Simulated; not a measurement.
# CoFe, PBE: a self-consistent calculation at fixed positions

Program: an electronic-structure code (development build), plane waves with its own PAW datasets. The cell is a known structure type with other elements put in, at an estimated volume. It was generated, and needn't be a real material.

## Input

Lengths are in Å, energies in eV and positions fractional. Keys for the starting density, mixing and convergence are left out.

```yaml
crystal:
  lattice:
    - [2.45997905, 0.0, 0.0]
    - [0.0, 2.45997905, 0.0]
    - [0.0, 0.0, 3.47893573]
  atoms:
    - { symbol: Co, position: [0.0, 0.0, 0.0], spin: 2.31, spin_axis: [0.0, 0.0, 1.0] }
    - { symbol: Fe, position: [0.5, 0.5, 0.5], spin: 3.09, spin_axis: [0.86603, 0.0, -0.5] }
kpoints:
  mp_grid: { grid: [7, 7, 5], shift: [0.0, 0.0, 0.0] }
magnetization:
  noncollinear: true
  spin_orbit: false
scf:
  occupations: { method: gaussian, width: 0.1655 }
hamiltonian:
  pseudopotentials: { kind: paw }
  xc: pbe
basis:
  ecutwfc: 420
```

## Result

The moments were held by a constraint that the input above leaves out: spin_locking {"lock_directions": true}.

- Free energy: -9606.4374 eV per cell, -4803.2187 eV per atom (its zero depends on the PAW datasets)
- Energy extrapolated to zero smearing: -9606.4148 eV per cell
- Valence electrons: 33
- k-points at the start of the run: 30
- Spin: spinor wavefunctions
- Total spin moment of the cell: about (1.6, 0.0, -0.9) μB

Electrons near each atom are the smooth valence density's integral over a sphere (radii in Å: Co 1.39, Fe 1.40). The spheres may overlap, only waves up to 11 Å⁻¹ are summed, and the values aren't ionic charges. The spin moments are the program's own, under a smooth weight round each atom that overlaps its neighbours', so an atom can show some of a neighbour's spin and they needn't add up to the total.

| Atom | Electrons | Spin moment (x, y, z), μB |
|---|---|---|
| Co 1 | 17.30 | 0.04, 0.00, -0.02 |
| Fe 2 | 16.30 | 1.60, 0.00, -0.93 |

Long-wave Fourier components of the smooth valence density, as its integral over the cell times exp(-iG·r), in electrons:

| h k l | d, Å | Re | Im |
|---|---|---|---|
| 0 0 1 | 3.479 | 1.15 | 0.00 |
| 0 1 0 | 2.460 | 1.19 | 0.00 |
| 1 0 0 | 2.460 | 1.19 | 0.00 |
| 0 1 1 | 2.009 | 17.9 | 0.00 |
| 0 1 -1 | 2.009 | 17.9 | 0.00 |
| 1 0 1 | 2.009 | 17.9 | 0.00 |
| 1 0 -1 | 2.009 | 17.9 | 0.00 |
| 1 1 0 | 1.740 | 15.5 | 0.00 |
| 1 -1 0 | 1.740 | 15.5 | 0.00 |
| 0 0 2 | 1.740 | 15.5 | 0.00 |
| 1 1 1 | 1.556 | 1.16 | 0.00 |
| 1 1 -1 | 1.556 | 1.16 | 0.00 |
| 1 -1 1 | 1.556 | 1.16 | 0.00 |
| 1 -1 -1 | 1.556 | 1.16 | 0.00 |
